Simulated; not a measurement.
# CdO, PBE: a self-consistent calculation at fixed positions

Program: an electronic-structure code (development build), plane waves with its own PAW datasets. The cell matches entry 1011096 of the Crystallography Open Database, at 0.992 times its volume per atom.

## Input

Lengths are in Å, energies in eV and positions fractional. Keys for the starting density, mixing and convergence are left out.

```yaml
crystal:
  lattice:
    - [0.0, 2.356068, 2.356068]
    - [2.356068, 0.0, 2.356068]
    - [2.356068, 2.356068, 0.0]
  atoms:
    - { symbol: Cd, position: [0.0, 0.0, 0.0] }
    - { symbol: O, position: [0.5, 0.5, 0.5] }
kpoints:
  mp_grid: { grid: [7, 7, 7], shift: [0.0, 0.0, 0.0] }
magnetization:
  spin_polarized: false
scf:
  occupations: { method: fermi_dirac }
  lower_state_search: "off"
hamiltonian:
  pseudopotentials: { kind: paw }
  xc: pbe
basis:
  ecutwfc: 420
```

## Result

- Free energy: -8821.4298 eV per cell, -4410.7149 eV per atom (its zero depends on the PAW datasets)
- Energy extrapolated to zero smearing: -8821.4283 eV per cell
- Valence electrons: 26
- k-points at the start of the run: 20
- Spin: not polarised

Electrons near each atom are the smooth valence density's integral over a sphere (radii in Å: Cd 1.40, O 0.95). The spheres may overlap, only waves up to 11 Å⁻¹ are summed, and the values aren't ionic charges.

| Atom | Electrons |
|---|---|
| Cd 1 | 18.70 |
| O 2 | 5.59 |

Long-wave Fourier components of the smooth valence density, as its integral over the cell times exp(-iG·r), in electrons:

| h k l | d, Å | Re | Im |
|---|---|---|---|
| 0 0 1 | 2.721 | 8.38 | 0.00 |
| 0 1 0 | 2.721 | 8.38 | 0.00 |
| 1 0 0 | 2.721 | 8.38 | 0.00 |
| 1 1 1 | 2.721 | 8.38 | 0.00 |
| 0 1 1 | 2.356 | 14.8 | 0.00 |
| 1 0 1 | 2.356 | 14.8 | 0.00 |
| 1 1 0 | 2.356 | 14.8 | 0.00 |
| 0 1 -1 | 1.666 | 9.35 | 0.00 |
| 1 0 -1 | 1.666 | 9.35 | 0.00 |
| 1 1 2 | 1.666 | 9.35 | 0.00 |
| 1 2 1 | 1.666 | 9.35 | 0.00 |
| 1 -1 0 | 1.666 | 9.35 | 0.00 |
| 2 1 1 | 1.666 | 9.35 | 0.00 |
| 0 1 2 | 1.421 | 3.74 | 0.00 |

This state isn't known to be the ground state.
